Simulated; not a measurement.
# O6B2Sc2, r2SCAN: a self-consistent calculation at fixed positions

Program: an electronic-structure code (development build), plane waves with its own PAW datasets. The cell is disordered. It was generated, and needn't be a real material.

## Input

Lengths are in Å, energies in eV and positions fractional. Keys for the starting density, mixing and convergence are left out.

```yaml
crystal:
  lattice:
    - [4.405471, 0.463934, -0.42809]
    - [-0.002574, 5.209297, -0.012093]
    - [0.115376, 1.289242, 4.401188]
  atoms:
    - { symbol: O, position: [0.007301, 0.711517, 0.903759] }
    - { symbol: O, position: [0.801437, 0.55516, 0.292619] }
    - { symbol: O, position: [0.418466, 0.408865, 0.214913] }
    - { symbol: O, position: [0.572008, 0.886198, 0.983451] }
    - { symbol: O, position: [0.674606, 0.564837, 0.927574] }
    - { symbol: O, position: [0.363449, 0.794665, 0.722836] }
    - { symbol: B, position: [0.437009, 0.707121, 0.337955] }
    - { symbol: B, position: [0.602138, 0.120738, 0.521353] }
    - { symbol: Sc, position: [0.041, 0.059218, 0.298333] }
    - { symbol: Sc, position: [0.249563, 0.361648, 0.734899] }
kpoints:
  mp_grid: { grid: [4, 4, 4], shift: [0.0, 0.0, 0.5] }
magnetization:
  spin_polarized: false
scf:
  occupations: { method: fermi_dirac, width: 0.0534 }
  lower_state_search: "off"
hamiltonian:
  pseudopotentials: { kind: paw }
  xc: r2scan
basis:
  ecutwfc: 500
```

## Result

- Free energy: -7982.6192 eV per cell, -798.2619 eV per atom (its zero depends on the PAW datasets)
- Energy extrapolated to zero smearing: -7982.5958 eV per cell
- Valence electrons: 64
- k-points at the start of the run: 32
- Spin: not polarised

Electrons near each atom are the smooth valence density's integral over a sphere (radii in Å: O 0.95, B 1.15, Sc 1.40). The spheres may overlap, only waves up to 11 Å⁻¹ are summed, and the values aren't ionic charges.

| Atom | Electrons |
|---|---|
| O 1 | 5.46 |
| O 2 | 5.55 |
| O 3 | 5.64 |
| O 4 | 5.57 |
| O 5 | 5.51 |
| O 6 | 5.55 |
| B 7 | 2.72 |
| B 8 | 2.54 |
| Sc 9 | 9.54 |
| Sc 10 | 9.57 |

Long-wave Fourier components of the smooth valence density, as the integral over the cell of the density times exp(-iG·r), in electrons:

| h k l | d, Å | Re | Im |
|---|---|---|---|
| 0 1 0 | 4.967 | -6.70 | 5.74 |
| 1 0 0 | 4.415 | -3.57 | -4.59 |
| 0 0 1 | 4.395 | 6.51 | -0.34 |
| 0 1 1 | 3.885 | -8.85 | 5.48 |
| 1 1 0 | 3.515 | -2.30 | -3.55 |
| 1 0 -1 | 3.230 | -10.9 | 9.15 |
| 1 -1 0 | 3.120 | 10.5 | 0.06 |
| 1 0 1 | 3.011 | 4.40 | 0.43 |
| 1 1 1 | 2.963 | -10.1 | -7.03 |
| 0 1 -1 | 2.906 | 1.56 | 9.81 |
| 1 -1 -1 | 2.873 | 5.95 | 6.31 |
| 1 1 -1 | 2.569 | -0.55 | 7.86 |
| 0 2 1 | 2.486 | -8.39 | -9.41 |
| 0 2 0 | 2.483 | 3.58 | 2.73 |

This state isn't known to be the ground state.
